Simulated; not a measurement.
# I2Yb2Bi4O8, PBE: a self-consistent calculation at fixed positions

Program: an electronic-structure code (development build), plane waves with its own PAW datasets. The cell is a slab in vacuum. It was generated, and needn't be a real material.

## Input

Lengths are in Å, energies in eV and positions fractional. Keys for the starting density, mixing and convergence are left out.

```yaml
crystal:
  lattice:
    - [9.359229, 0.0, 0.0]
    - [0.22481, 3.971258, 0.0]
    - [0.0, 0.0, 20.437804]
  atoms:
    - { symbol: I, position: [0.50076, 0.095415, 0.060398] }
    - { symbol: I, position: [0.4707, 0.022092, 0.242127] }
    - { symbol: Yb, position: [0.000567, 0.988274, 0.041592] }
    - { symbol: Yb, position: [0.9883, 0.993871, 0.252755] }
    - { symbol: Bi, position: [0.752822, 0.543831, 0.151415] }
    - { symbol: Bi, position: [0.732244, 0.570038, 0.340349] }
    - { symbol: Bi, position: [0.256658, 0.49948, 0.144414] }
    - { symbol: Bi, position: [0.240601, 0.559321, 0.332932] }
    - { symbol: O, position: [0.872132, 0.556518, 0.038414] }
    - { symbol: O, position: [0.866042, 0.559127, 0.257293] }
    - { symbol: O, position: [0.855794, 0.048632, 0.145575] }
    - { symbol: O, position: [0.870688, 0.085033, 0.341611] }
    - { symbol: O, position: [0.138446, 0.461992, 0.048137] }
    - { symbol: O, position: [0.13828, 0.534915, 0.246652] }
    - { symbol: O, position: [0.122133, 0.972054, 0.152574] }
    - { symbol: O, position: [0.133762, 0.063099, 0.341288] }
kpoints:
  mp_grid: { grid: [2, 5, 1], shift: [0.5, 0.5, 0.0] }
magnetization:
  spin_polarized: false
scf:
  occupations: { method: fermi_dirac }
  lower_state_search: "off"
hamiltonian:
  pseudopotentials: { kind: paw }
  xc: pbe
basis:
  ecutwfc: 420
```

## Result

- Free energy: -96742.4853 eV per cell, -6046.4053 eV per atom (its zero depends on the PAW datasets)
- Energy extrapolated to zero smearing: -96742.2280 eV per cell
- Valence electrons: 190
- k-points at the start of the run: 5
- Spin: not polarised

Electrons near each atom are the smooth valence density's integral over a sphere (radii in Å: I 1.40, Yb 1.40, Bi 1.40, O 0.95). The spheres may overlap, only waves up to 11 Å⁻¹ are summed, and the values aren't ionic charges.

| Atom | Electrons |
|---|---|
| I 1 | 15.07 |
| I 2 | 15.09 |
| Yb 3 | 21.95 |
| Yb 4 | 22.26 |
| Bi 5 | 12.63 |
| Bi 6 | 12.69 |
| Bi 7 | 12.65 |
| Bi 8 | 12.86 |
| O 9 | 5.52 |
| O 10 | 5.71 |
| O 11 | 5.64 |
| O 12 | 5.57 |
| O 13 | 5.54 |
| O 14 | 5.72 |
| O 15 | 5.60 |
| O 16 | 5.62 |

Long-wave Fourier components of the smooth valence density, as its integral over the cell times exp(-iG·r), in electrons:

| h k l | d, Å | Re | Im |
|---|---|---|---|
| 0 0 1 | 20.438 | 53.4 | -136 |
| 0 0 2 | 10.219 | -38.2 | -31.8 |
| 1 0 0 | 9.344 | 44.1 | -1.31 |
| 1 0 1 | 8.498 | 12.1 | -30.0 |
| 1 0 -1 | 8.498 | 15.2 | 27.9 |
| 1 0 2 | 6.896 | -6.81 | -0.88 |
| 1 0 -2 | 6.896 | -3.66 | 4.14 |
| 0 0 3 | 6.813 | 31.2 | -5.35 |
| 1 0 3 | 5.505 | 18.6 | 4.17 |
| 1 0 -3 | 5.505 | 15.9 | -3.02 |
| 0 0 4 | 5.109 | 12.4 | -49.1 |
| 2 0 0 | 4.672 | 17.3 | 5.06 |
| 2 0 1 | 4.555 | 33.3 | -0.57 |
| 2 0 -1 | 4.555 | 23.4 | 5.53 |

This state isn't known to be the ground state.
